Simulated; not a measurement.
# Ca3NP, PBE: a self-consistent calculation at fixed positions

Program: an electronic-structure code (development build), plane waves with its own PAW datasets. The cell is strained, with displaced atoms. It was generated, and needn't be a real material.

## Input

Lengths are in Å, energies in eV and positions fractional. Keys for the starting density, mixing and convergence are left out.

```yaml
crystal:
  lattice:
    - [4.826335, 0.009675, -0.018263]
    - [0.009675, 4.712749, 0.005422]
    - [-0.018263, 0.005422, 4.801993]
  atoms:
    - { symbol: Ca, position: [0.984626, 0.521393, 0.522288] }
    - { symbol: Ca, position: [0.50268, 0.989101, 0.558116] }
    - { symbol: Ca, position: [0.515911, 0.554996, 0.958876] }
    - { symbol: "N", position: [0.518734, 0.457942, 0.546008] }
    - { symbol: P, position: [0.989643, 0.010394, 0.948017] }
kpoints:
  mp_grid: { grid: [4, 4, 4], shift: [0.5, 0.5, 0.5] }
magnetization:
  spin_polarized: false
scf:
  occupations: { method: fermi_dirac }
  lower_state_search: "off"
hamiltonian:
  pseudopotentials: { kind: paw }
  xc: pbe
basis:
  ecutwfc: 420
```

## Result

- Free energy: -6594.2525 eV per cell, -1318.8505 eV per atom (its zero depends on the PAW datasets)
- Energy extrapolated to zero smearing: -6594.2524 eV per cell
- Valence electrons: 40
- k-points at the start of the run: 32
- Spin: not polarised

Electrons near each atom are the smooth valence density's integral over a sphere (radii in Å: Ca 1.40, N 1.02, P 1.39). The spheres may overlap, only waves up to 11 Å⁻¹ are summed, and the values aren't ionic charges.

| Atom | Electrons |
|---|---|
| Ca 1 | 8.57 |
| Ca 2 | 8.65 |
| Ca 3 | 8.78 |
| N 4 | 4.86 |
| P 5 | 4.31 |

Long-wave Fourier components of the smooth valence density, as its integral over the cell times exp(-iG·r), in electrons:

| h k l | d, Å | Re | Im |
|---|---|---|---|
| 1 0 0 | 4.826 | -8.64 | 2.42 |
| 0 0 1 | 4.802 | -8.31 | 8.25 |
| 0 1 0 | 4.713 | -7.97 | 2.65 |
| 1 0 -1 | 3.417 | 0.22 | 2.91 |
| 1 0 1 | 3.391 | -0.73 | -3.69 |
| 1 1 0 | 3.379 | -0.46 | -2.17 |
| 0 1 1 | 3.367 | 0.05 | 1.21 |
| 1 -1 0 | 3.365 | -0.13 | -0.56 |
| 0 1 -1 | 3.360 | 1.03 | 2.16 |
| 1 1 -1 | 2.768 | 12.4 | -2.59 |
| 1 -1 -1 | 2.765 | 13.3 | 3.30 |
| 1 1 1 | 2.759 | 13.4 | -2.59 |
| 1 -1 1 | 2.747 | 13.2 | 3.40 |
| 2 0 0 | 2.413 | 17.1 | -0.78 |

This state isn't known to be the ground state.
